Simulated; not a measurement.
# C2Cl6F6Si2, r2SCAN: a self-consistent calculation at fixed positions

Program: an electronic-structure code (development build), plane waves with its own PAW datasets. The cell is strained, with displaced atoms. It was generated, and needn't be a real material.

## Input

Lengths are in Å, energies in eV and positions fractional. Keys for the starting density, mixing and convergence are left out.

```yaml
crystal:
  lattice:
    - [5.965305, 4.813185, -0.016721]
    - [5.953977, -4.799127, 0.038177]
    - [0.291025, 0.036748, -6.388423]
  atoms:
    - { symbol: C, position: [0.353321, 0.358791, 0.25401] }
    - { symbol: C, position: [0.650233, 0.648534, 0.759602] }
    - { symbol: Cl, position: [0.312512, 0.939597, 0.183234] }
    - { symbol: Cl, position: [0.049718, 0.697538, 0.806859] }
    - { symbol: Cl, position: [0.692266, 0.040367, 0.801621] }
    - { symbol: Cl, position: [0.948893, 0.292674, 0.201494] }
    - { symbol: F, position: [0.377115, 0.373041, 0.02475] }
    - { symbol: F, position: [0.645897, 0.63656, 0.978529] }
    - { symbol: Cl, position: [0.179432, 0.170607, 0.639831] }
    - { symbol: Cl, position: [0.828079, 0.832687, 0.358972] }
    - { symbol: Si, position: [0.198672, 0.188628, 0.328652] }
    - { symbol: Si, position: [0.803966, 0.811858, 0.682202] }
    - { symbol: F, position: [0.521166, 0.289919, 0.309302] }
    - { symbol: F, position: [0.716482, 0.480965, 0.682167] }
    - { symbol: F, position: [0.484105, 0.708168, 0.674134] }
    - { symbol: F, position: [0.296247, 0.510492, 0.312601] }
kpoints:
  mp_grid: { grid: [3, 3, 3], shift: [0.0, 0.0, 0.0] }
magnetization:
  spin_polarized: false
scf:
  occupations: { method: fermi_dirac }
  lower_state_search: "off"
hamiltonian:
  pseudopotentials: { kind: paw }
  xc: r2scan
basis:
  ecutwfc: 500
```

## Result

- Free energy: -13147.5650 eV per cell, -821.7228 eV per atom (its zero depends on the PAW datasets)
- Energy extrapolated to zero smearing: -13147.5650 eV per cell
- Valence electrons: 100
- k-points at the start of the run: 14
- Spin: not polarised

Electrons near each atom are the smooth valence density's integral over a sphere (radii in Å: C 1.06, Cl 1.28, F 0.96, Si 1.40). The spheres may overlap, only waves up to 11 Å⁻¹ are summed, and the values aren't ionic charges.

| Atom | Electrons |
|---|---|
| C 1 | 5.82 |
| C 2 | 5.11 |
| Cl 3 | 6.23 |
| Cl 4 | 6.27 |
| Cl 5 | 6.36 |
| Cl 6 | 6.25 |
| F 7 | 6.78 |
| F 8 | 6.81 |
| Cl 9 | 6.31 |
| Cl 10 | 6.27 |
| Si 11 | 4.13 |
| Si 12 | 4.45 |
| F 13 | 6.88 |
| F 14 | 6.84 |
| F 15 | 6.82 |
| F 16 | 7.03 |

Long-wave Fourier components of the smooth valence density, as its integral over the cell times exp(-iG·r), in electrons:

| h k l | d, Å | Re | Im |
|---|---|---|---|
| 1 0 0 | 7.486 | -14.8 | 1.05 |
| 0 1 0 | 7.473 | -13.6 | 0.58 |
| 0 0 1 | 6.389 | 0.65 | -0.36 |
| 1 1 0 | 5.954 | -5.02 | 0.32 |
| 1 0 1 | 4.949 | -22.4 | 1.04 |
| 0 1 1 | 4.901 | -22.9 | 1.09 |
| 0 1 -1 | 4.812 | 15.5 | 0.46 |
| 1 -1 0 | 4.806 | 24.3 | -0.20 |
| 1 0 -1 | 4.775 | 14.6 | -0.62 |
| 1 1 1 | 4.454 | 13.4 | -1.28 |
| 1 1 -1 | 4.264 | -13.7 | 2.19 |
| 1 -1 1 | 3.862 | 0.26 | -1.38 |
| 1 -1 -1 | 3.820 | -1.24 | -0.68 |
| 2 0 0 | 3.743 | -8.71 | 1.28 |

This state isn't known to be the ground state.
